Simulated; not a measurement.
# HO2Gd, LDA: a self-consistent calculation at fixed positions

Program: an electronic-structure code (development build), plane waves with its own PAW datasets. The system is an isolated atom, molecule or cluster in a periodic box.

## Input

Lengths are in Å, energies in eV and positions fractional. Keys for the starting density, mixing and convergence are left out.

```yaml
crystal:
  lattice:
    - [14.469191, 0.0, 0.0]
    - [0.0, 14.469191, 0.0]
    - [0.0, 0.0, 14.469191]
  atoms:
    - { symbol: H, position: [0.5, 0.5, 0.5] }
    - { symbol: O, position: [0.53359414, 0.558014312, 0.5] }
    - { symbol: Gd, position: [0.429042553, 0.691370578, 0.5] }
    - { symbol: O, position: [0.542127187, 0.69902433, 0.375400774] }
kpoints:
  mp_grid: { grid: [1, 1, 1], shift: [0.0, 0.0, 0.0] }
magnetization:
  spin_polarized: false
scf:
  occupations: { method: fermi_dirac }
  lower_state_search: "off"
hamiltonian:
  pseudopotentials: { kind: paw }
  xc: lda
basis:
  ecutwfc: 420
```

## Result

- Free energy: -10240.9645 eV per cell, -2560.2411 eV per atom (its zero depends on the PAW datasets)
- Energy extrapolated to zero smearing: -10240.4697 eV per cell
- Valence electrons: 31
- k-points at the start of the run: 1
- Spin: not polarised

Electrons near each atom are the smooth valence density's integral over a sphere (radii in Å: H 0.66, O 0.95, Gd 1.40). The spheres may overlap, only waves up to 11 Å⁻¹ are summed, and the values aren't ionic charges.

| Atom | Electrons |
|---|---|
| H 1 | 1.04 |
| O 2 | 5.67 |
| Gd 3 | 15.80 |
| O 4 | 5.27 |

Long-wave Fourier components of the smooth valence density, as its integral over the cell times exp(-iG·r), in electrons:

| h k l | d, Å | Re | Im |
|---|---|---|---|
| 0 0 1 | 14.469 | -28.4 | -4.59 |
| 0 1 0 | 14.469 | -14.9 | 23.9 |
| 1 0 0 | 14.469 | -28.4 | -4.06 |
| 0 1 1 | 10.231 | 18.3 | -20.3 |
| 0 1 -1 | 10.231 | 9.70 | -23.0 |
| 1 0 1 | 10.231 | 27.2 | 8.80 |
| 1 0 -1 | 10.231 | 24.8 | 0.08 |
| 1 1 0 | 10.231 | 18.3 | -21.0 |
| 1 -1 0 | 10.231 | 9.38 | 22.5 |
| 1 1 1 | 8.354 | -22.2 | 18.5 |
| 1 1 -1 | 8.354 | -13.3 | 18.9 |
| 1 -1 1 | 8.354 | -4.48 | -22.9 |
| 1 -1 -1 | 8.354 | -11.9 | -18.0 |
| 0 0 2 | 7.235 | 22.4 | 6.11 |

This state isn't known to be the ground state.
